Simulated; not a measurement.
# Hg4I4, revPBE: a self-consistent calculation at fixed positions

Program: an electronic-structure code (development build), plane waves with its own PAW datasets. The cell is strained, with displaced atoms. It was generated, and needn't be a real material.

## Input

Lengths are in Å, energies in eV and positions fractional. Keys for the starting density, mixing and convergence are left out.

```yaml
crystal:
  lattice:
    - [4.789988, -0.103503, -0.15947]
    - [-0.103503, 4.945681, 0.07788]
    - [-0.376311, 0.183777, 11.5673]
  atoms:
    - { symbol: Hg, position: [0.997691, 0.020452, 0.115107] }
    - { symbol: Hg, position: [0.492389, 0.524495, 0.624513] }
    - { symbol: Hg, position: [0.4797, 0.523375, 0.373868] }
    - { symbol: Hg, position: [0.994665, 0.041709, 0.87772] }
    - { symbol: I, position: [0.952206, 0.018651, 0.352456] }
    - { symbol: I, position: [0.469914, 0.465033, 0.859497] }
    - { symbol: I, position: [0.509842, 0.498577, 0.154826] }
    - { symbol: I, position: [0.01462, 0.015837, 0.674236] }
kpoints:
  mp_grid: { grid: [4, 4, 2], shift: [0.5, 0.0, 0.5] }
magnetization:
  spin_polarized: false
scf:
  occupations: { method: fermi_dirac, width: 0.0827 }
  lower_state_search: "off"
hamiltonian:
  pseudopotentials: { kind: paw }
  xc: revpbe
basis:
  ecutwfc: 420
```

## Result

- Free energy: -85373.3909 eV per cell, -10671.6739 eV per atom (its zero depends on the PAW datasets)
- Energy extrapolated to zero smearing: -85373.3908 eV per cell
- Valence electrons: 148
- k-points at the start of the run: 16
- Spin: not polarised

Electrons near each atom are the smooth valence density's integral over a sphere (radii in Å: Hg 1.40, I 1.40). The spheres may overlap, only waves up to 11 Å⁻¹ are summed, and the values aren't ionic charges.

| Atom | Electrons |
|---|---|
| Hg 1 | 18.53 |
| Hg 2 | 18.50 |
| Hg 3 | 18.55 |
| Hg 4 | 18.73 |
| I 5 | 15.10 |
| I 6 | 15.12 |
| I 7 | 15.15 |
| I 8 | 15.26 |

Long-wave Fourier components of the smooth valence density, as its integral over the cell times exp(-iG·r), in electrons:

| h k l | d, Å | Re | Im |
|---|---|---|---|
| 0 0 1 | 11.544 | 3.38 | 1.05 |
| 0 0 2 | 5.772 | -17.9 | 2.97 |
| 0 1 0 | 4.941 | -0.15 | -7.50 |
| 1 0 0 | 4.779 | -0.25 | -1.01 |
| 0 1 1 | 4.591 | 19.4 | -5.81 |
| 1 0 -1 | 4.521 | 11.0 | -3.35 |
| 0 1 -1 | 4.494 | 12.3 | -10.7 |
| 1 0 1 | 4.318 | 22.0 | 2.55 |
| 0 0 3 | 3.848 | 3.66 | -3.89 |
| 0 1 2 | 3.809 | 3.68 | 2.41 |
| 1 0 -2 | 3.804 | -0.51 | -1.20 |
| 0 1 -2 | 3.700 | -5.97 | 0.17 |
| 1 0 2 | 3.569 | -1.48 | 0.89 |
| 1 -1 0 | 3.508 | 99.1 | 16.2 |

This state isn't known to be the ground state.
